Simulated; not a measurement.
# Cr2Te2, r2SCAN: a self-consistent calculation at fixed positions

Program: an electronic-structure code (development build), plane waves with its own PAW datasets. The cell is a known structure type with other elements put in, at an estimated volume. It was generated, and needn't be a real material.

## Input

Lengths are in Å, energies in eV and positions fractional. Keys for the starting density, mixing and convergence are left out.

```yaml
crystal:
  lattice:
    - [5.92689529, 2.96344765, 2.96344765]
    - [2.96344765, 5.92689529, 2.96344765]
    - [2.96344765, 2.96344765, 5.92689529]
  atoms:
    - { symbol: Cr, position: [0.0, 0.0, 0.0], spin: 4.0 }
    - { symbol: Cr, position: [0.5, 0.5, 0.5], spin: 4.0 }
    - { symbol: Te, position: [0.25, 0.25, 0.25] }
    - { symbol: Te, position: [0.75, 0.75, 0.75] }
kpoints:
  mp_grid: { grid: [5, 5, 5], shift: [0.5, 0.5, 0.5] }
magnetization:
  spin_polarized: true
scf:
  occupations: { method: fermi_dirac, width: 0.0151 }
hamiltonian:
  pseudopotentials: { kind: paw }
  xc: r2scan
basis:
  ecutwfc: 500
```

## Result

- Free energy: -20756.3252 eV per cell, -5189.0813 eV per atom (its zero depends on the PAW datasets)
- Energy extrapolated to zero smearing: -20756.3247 eV per cell
- Valence electrons: 60
- k-points at the start of the run: 19
- Spin: collinear
- Total spin moment of the cell: about 8.0 μB

Electrons near each atom are the smooth valence density's integral over a sphere (radii in Å: Cr 1.40, Te 1.40). The spheres may overlap, only waves up to 11 Å⁻¹ are summed, and the values aren't ionic charges. The spin moments are the program's own, from other spheres that don't overlap.

| Atom | Electrons | Spin moment, μB |
|---|---|---|
| Cr 1 | 12.82 | 3.96 |
| Cr 2 | 12.82 | 3.96 |
| Te 3 | 14.15 | -0.21 |
| Te 4 | 14.15 | -0.21 |

Long-wave Fourier components of the smooth valence density, as the integral over the cell of the density times exp(-iG·r), in electrons:

| h k l | d, Å | Re | Im |
|---|---|---|---|
| 2 2 2 | 3.422 | -0.69 | 0.00 |
| 1 0 1 | 3.422 | -0.69 | 0.00 |
| 1 1 0 | 3.422 | -0.69 | 0.00 |
| 0 1 1 | 3.422 | -0.69 | 0.00 |
| 1 1 2 | 2.963 | 37.2 | 0.00 |
| 1 2 1 | 2.963 | 37.2 | 0.00 |
| 2 1 1 | 2.963 | 37.2 | 0.00 |
| 3 2 3 | 2.095 | 26.8 | 0.00 |
| 3 3 2 | 2.095 | 26.8 | 0.00 |
| 2 3 3 | 2.095 | 26.8 | 0.00 |
| 0 1 -1 | 2.095 | 26.8 | 0.00 |
| 1 0 -1 | 2.095 | 26.8 | 0.00 |
| 1 -1 0 | 2.095 | 26.8 | 0.00 |
| 3 3 4 | 1.787 | 1.74 | 0.00 |

This state isn't known to be the ground state.
